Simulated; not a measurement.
# Hg4Na2, a composed functional: a self-consistent calculation at fixed positions

Program: an electronic-structure code (development build), plane waves with its own PAW datasets. The cell is a slab in vacuum. It was generated, and needn't be a real material.

## Input

Lengths are in Å, energies in eV and positions fractional. Keys for the starting density, mixing and convergence are left out.

```yaml
crystal:
  lattice:
    - [3.098594, 0.0, 0.0]
    - [0.177648, 4.996616, 0.0]
    - [0.0, 0.0, 24.09424541]
  atoms:
    - { symbol: Hg, position: [0.434628, 0.740116, 0.46986948] }
    - { symbol: Hg, position: [0.520781, 0.304696, 0.64721867] }
    - { symbol: Hg, position: [0.491727, 0.722997, 0.35278133] }
    - { symbol: Hg, position: [0.455789, 0.273767, 0.5409387] }
    - { symbol: Na, position: [0.031458, 0.237726, 0.40510054] }
    - { symbol: Na, position: [0.951069, 0.725095, 0.57904042] }
kpoints:
  mp_grid: { grid: [6, 4, 1], shift: [0.0, 0.5, 0.0] }
magnetization:
  spin_polarized: false
scf:
  occupations: { method: fermi_dirac, width: 0.0368 }
  lower_state_search: "off"
hamiltonian:
  pseudopotentials: { kind: paw }
  xc: { exchange: r2scan, correlation: pbe }
efield:
  axis: 3
  dipole_correction: true
  amplitude: 0.096
basis:
  ecutwfc: 500
```

## Result

- Free energy: -58280.8641 eV per cell, -9713.4773 eV per atom (its zero depends on the PAW datasets)
- Energy extrapolated to zero smearing: -58280.8636 eV per cell
- Valence electrons: 98
- k-points at the start of the run: 12
- Spin: not polarised

Electrons near each atom are the smooth valence density's integral over a sphere (radii in Å: Hg 1.40, Na 1.40). The spheres may overlap, only waves up to 11 Å⁻¹ are summed, and the values aren't ionic charges.

| Atom | Electrons |
|---|---|
| Hg 1 | 18.63 |
| Hg 2 | 18.63 |
| Hg 3 | 18.58 |
| Hg 4 | 18.71 |
| Na 5 | 8.27 |
| Na 6 | 8.37 |

Long-wave Fourier components of the smooth valence density, as its integral over the cell times exp(-iG·r), in electrons:

| h k l | d, Å | Re | Im |
|---|---|---|---|
| 0 0 1 | 24.094 | -77.8 | 0.54 |
| 0 0 2 | 12.047 | 32.2 | -1.56 |
| 0 0 3 | 8.031 | 6.79 | 3.14 |
| 0 0 4 | 6.024 | -17.0 | -4.86 |
| 0 1 0 | 4.997 | -12.6 | 0.85 |
| 0 1 1 | 4.893 | 33.8 | -4.78 |
| 0 1 -1 | 4.893 | -15.8 | 2.38 |
| 0 0 5 | 4.819 | 2.31 | 5.96 |
| 0 1 2 | 4.615 | -31.7 | 7.19 |
| 0 1 -2 | 4.615 | 29.3 | -2.80 |
| 0 1 3 | 4.243 | 10.7 | -7.40 |
| 0 1 -3 | 4.243 | -20.1 | 0.14 |
| 0 0 6 | 4.016 | 15.5 | -5.72 |
| 0 1 4 | 3.846 | 8.57 | 6.37 |

This state isn't known to be the ground state.
